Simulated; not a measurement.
# O4Cs4Cu4, r2SCAN: a self-consistent calculation at fixed positions

Program: an electronic-structure code (development build), plane waves with its own PAW datasets. The cell matches entry 1536681 of the Crystallography Open Database, at 0.965 times its volume per atom.

## Input

Lengths are in Å, energies in eV and positions fractional. Keys for the starting density, mixing and convergence are left out.

```yaml
crystal:
  lattice:
    - [-5.02628618, -5.05889873, 2.91487045]
    - [0.0, 0.0, 5.82974089]
    - [-5.02628618, 5.05889873, 2.91487045]
  atoms:
    - { symbol: O, position: [0.0079, 0.1258, 0.7421] }
    - { symbol: O, position: [0.5079, 0.6258, 0.2421] }
    - { symbol: O, position: [0.4921, 0.3758, 0.7579] }
    - { symbol: O, position: [0.9921, 0.8758, 0.2579] }
    - { symbol: Cs, position: [0.0475, 0.625, 0.7025] }
    - { symbol: Cs, position: [0.5475, 0.125, 0.2025] }
    - { symbol: Cs, position: [0.4525, 0.875, 0.7975] }
    - { symbol: Cs, position: [0.9525, 0.375, 0.2975] }
    - { symbol: Cu, position: [0.0, 0.0062, 0.0] }
    - { symbol: Cu, position: [0.5, 0.5062, 0.5] }
    - { symbol: Cu, position: [0.25, 0.7562, 0.25] }
    - { symbol: Cu, position: [0.75, 0.2562, 0.75] }
kpoints:
  mp_grid: { grid: [3, 4, 3], shift: [0.0, 0.5, 0.0] }
magnetization:
  spin_polarized: true
scf:
  occupations: { method: fermi_dirac }
hamiltonian:
  pseudopotentials: { kind: paw }
  xc: r2scan
basis:
  ecutwfc: 500
```

## Result

- Free energy: -51545.2314 eV per cell, -4295.4359 eV per atom (its zero depends on the PAW datasets)
- Energy extrapolated to zero smearing: -51545.2312 eV per cell
- Valence electrons: 136
- k-points at the start of the run: 12
- Spin: collinear, with every site's spin moment under 0.01 μB

Electrons near each atom are the smooth valence density's integral over a sphere (radii in Å: O 0.95, Cs 1.40, Cu 1.40). The spheres may overlap, only waves up to 11 Å⁻¹ are summed, and the values aren't ionic charges.

| Atom | Electrons |
|---|---|
| O 1 | 5.68 |
| O 2 | 5.68 |
| O 3 | 5.68 |
| O 4 | 5.68 |
| Cs 5 | 6.69 |
| Cs 6 | 6.69 |
| Cs 7 | 6.69 |
| Cs 8 | 6.69 |
| Cu 9 | 19.15 |
| Cu 10 | 19.15 |
| Cu 11 | 19.15 |
| Cu 12 | 19.15 |

Long-wave Fourier components of the smooth valence density, as the integral over the cell of the density times exp(-iG·r), in electrons:

| h k l | d, Å | Re | Im |
|---|---|---|---|
| 1 0 -1 | 5.059 | 52.8 | 0.00 |
| 0 1 1 | 5.051 | 72.5 | -2.75 |
| 1 1 0 | 5.051 | 72.5 | -2.75 |
| 0 0 2 | 3.566 | -33.4 | 0.00 |
| 2 0 0 | 3.566 | 33.4 | 0.00 |
| 0 1 -1 | 3.563 | -0.57 | 0.07 |
| 1 1 2 | 3.563 | -0.57 | 0.07 |
| 1 -1 0 | 3.563 | 0.57 | 0.07 |
| 2 1 1 | 3.563 | 0.57 | -0.07 |
| 1 -1 -2 | 2.919 | 54.2 | 2.18 |
| 2 1 -1 | 2.919 | 54.2 | -2.18 |
| 1 2 1 | 2.915 | 85.9 | -4.65 |
| 2 0 -2 | 2.529 | 35.1 | 0.00 |
| 0 2 2 | 2.526 | 47.1 | -4.13 |

This state isn't known to be the ground state.
